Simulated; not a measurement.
# Cu4H2, PBEsol: a self-consistent calculation at fixed positions

Program: an electronic-structure code (development build), plane waves with its own PAW datasets. The cell is a known structure type with other elements put in, then strained and with its atoms displaced. It was generated, and needn't be a real material.

## Input

Lengths are in Å, energies in eV and positions fractional. Keys for the starting density, mixing and convergence are left out.

```yaml
crystal:
  lattice:
    - [4.325335, 0.002129, 0.09684]
    - [0.002129, 4.185012, 0.065255]
    - [0.09684, 0.065255, 4.227365]
  atoms:
    - { symbol: Cu, position: [0.23093, 0.204785, 0.161625] }
    - { symbol: Cu, position: [0.719021, 0.750651, 0.27195] }
    - { symbol: Cu, position: [0.245068, 0.754416, 0.746814] }
    - { symbol: Cu, position: [0.779884, 0.330492, 0.6967] }
    - { symbol: H, position: [0.99626, 0.962168, 0.982189] }
    - { symbol: H, position: [0.540086, 0.497146, 0.504333] }
kpoints:
  mp_grid: { grid: [4, 4, 4], shift: [0.5, 0.0, 0.5] }
magnetization:
  spin_polarized: false
scf:
  occupations: { method: fermi_dirac }
  lower_state_search: "off"
hamiltonian:
  pseudopotentials: { kind: paw }
  xc: pbesol
basis:
  ecutwfc: 420
```

## Result

- Free energy: -26382.9341 eV per cell, -4397.1557 eV per atom (its zero depends on the PAW datasets)
- Energy extrapolated to zero smearing: -26382.9024 eV per cell
- Valence electrons: 78
- k-points at the start of the run: 32
- Spin: not polarised

Electrons near each atom are the smooth valence density's integral over a sphere (radii in Å: Cu 1.40, H 0.66). The spheres may overlap, only waves up to 11 Å⁻¹ are summed, and the values aren't ionic charges.

| Atom | Electrons |
|---|---|
| Cu 1 | 18.26 |
| Cu 2 | 18.41 |
| Cu 3 | 18.32 |
| Cu 4 | 18.43 |
| H 5 | 0.66 |
| H 6 | 0.71 |

Long-wave Fourier components of the smooth valence density, as its integral over the cell times exp(-iG·r), in electrons:

| h k l | d, Å | Re | Im |
|---|---|---|---|
| 1 0 0 | 4.322 | 2.40 | -0.26 |
| 0 0 1 | 4.223 | 0.66 | 1.82 |
| 0 1 0 | 4.184 | -2.86 | 2.89 |
| 1 0 1 | 3.091 | 4.65 | -9.97 |
| 0 1 1 | 3.019 | 5.74 | -15.1 |
| 1 -1 0 | 3.006 | 1.49 | -5.30 |
| 1 1 0 | 3.006 | -0.70 | -17.8 |
| 1 0 -1 | 2.954 | -1.24 | -18.4 |
| 0 1 -1 | 2.927 | 5.65 | 4.38 |
| 1 1 1 | 2.513 | -7.27 | 46.8 |
| 1 -1 1 | 2.460 | 14.8 | -48.4 |
| 1 -1 -1 | 2.438 | 3.93 | 48.0 |
| 1 1 -1 | 2.389 | -8.95 | -44.1 |
| 2 0 0 | 2.161 | -45.3 | -4.08 |

This state isn't known to be the ground state.
